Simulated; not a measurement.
# Tl2Se4Mg2, HSE06: a self-consistent calculation at fixed positions

Program: an electronic-structure code (development build), plane waves with its own PAW datasets. The cell is a known structure type with other elements put in, at an estimated volume. It was generated, and needn't be a real material.

## Input

Lengths are in Å, energies in eV and positions fractional. Keys for the starting density, mixing and convergence are left out.

```yaml
crystal:
  lattice:
    - [0.0, 0.0, 6.299631]
    - [4.049193, -4.049193, 3.149815]
    - [4.049193, 4.049193, -3.149815]
  atoms:
    - { symbol: Tl, position: [0.25, 0.0, 0.0] }
    - { symbol: Tl, position: [0.75, 0.0, 0.0] }
    - { symbol: Se, position: [0.6667, 0.5, 0.8334] }
    - { symbol: Se, position: [0.1667, 0.1666, 0.5] }
    - { symbol: Se, position: [0.3333, 0.5, 0.1666] }
    - { symbol: Se, position: [0.8333, 0.8334, 0.5] }
    - { symbol: Mg, position: [0.75, 0.5, 0.5] }
    - { symbol: Mg, position: [0.25, 0.5, 0.5] }
kpoints:
  mp_grid: { grid: [2, 2, 2], shift: [0, 0, 0] }
magnetization:
  spin_polarized: false
scf:
  occupations: { method: fermi_dirac }
hamiltonian:
  pseudopotentials: { kind: paw }
  xc: hse06
basis:
  ecutwfc: 420
```

## Result

The hybrid ran on the mesh above. Its free energy and density were then corrected to a 4×3×3 mesh, by adding the change that a PBE run showed between the two meshes.

- Free energy: -48629.1835 eV per cell, -6078.6479 eV per atom (its zero depends on the PAW datasets)
- Valence electrons: 110
- k-points at the start of the run: 4
- Spin: not polarised

Electrons near each atom are the smooth valence density's integral over a sphere (radii in Å: Tl 1.40, Se 1.40, Mg 1.40). The spheres may overlap, only waves up to 11 Å⁻¹ are summed, and the values aren't ionic charges.

| Atom | Electrons |
|---|---|
| Tl 1 | 11.07 |
| Tl 2 | 11.07 |
| Se 3 | 15.01 |
| Se 4 | 15.01 |
| Se 5 | 15.01 |
| Se 6 | 15.01 |
| Mg 7 | 9.28 |
| Mg 8 | 9.28 |

Long-wave Fourier components of the smooth valence density, as its integral over the cell times exp(-iG·r), in electrons:

| h k l | d, Å | Re | Im |
|---|---|---|---|
| 0 0 1 | 5.726 | -10.7 | 0.00 |
| 0 1 0 | 5.726 | -10.7 | 0.00 |
| 0 1 -1 | 4.049 | 8.01 | 0.00 |
| 0 1 1 | 4.049 | 8.01 | 0.00 |
| 2 1 -1 | 3.150 | 16.0 | 0.00 |
| 1 1 -2 | 3.140 | -33.7 | 0.00 |
| 1 2 -1 | 3.140 | 33.7 | 0.00 |
| 1 0 1 | 3.140 | -33.7 | 0.00 |
| 1 0 -2 | 3.140 | 33.7 | 0.00 |
| 1 1 1 | 3.140 | 33.7 | 0.00 |
| 1 2 0 | 3.140 | -33.7 | 0.00 |
| 1 -1 0 | 3.140 | 33.7 | 0.00 |
| 1 -1 -1 | 3.140 | -33.7 | 0.00 |
| 0 0 2 | 2.863 | 37.7 | 0.00 |

This state isn't known to be the ground state.
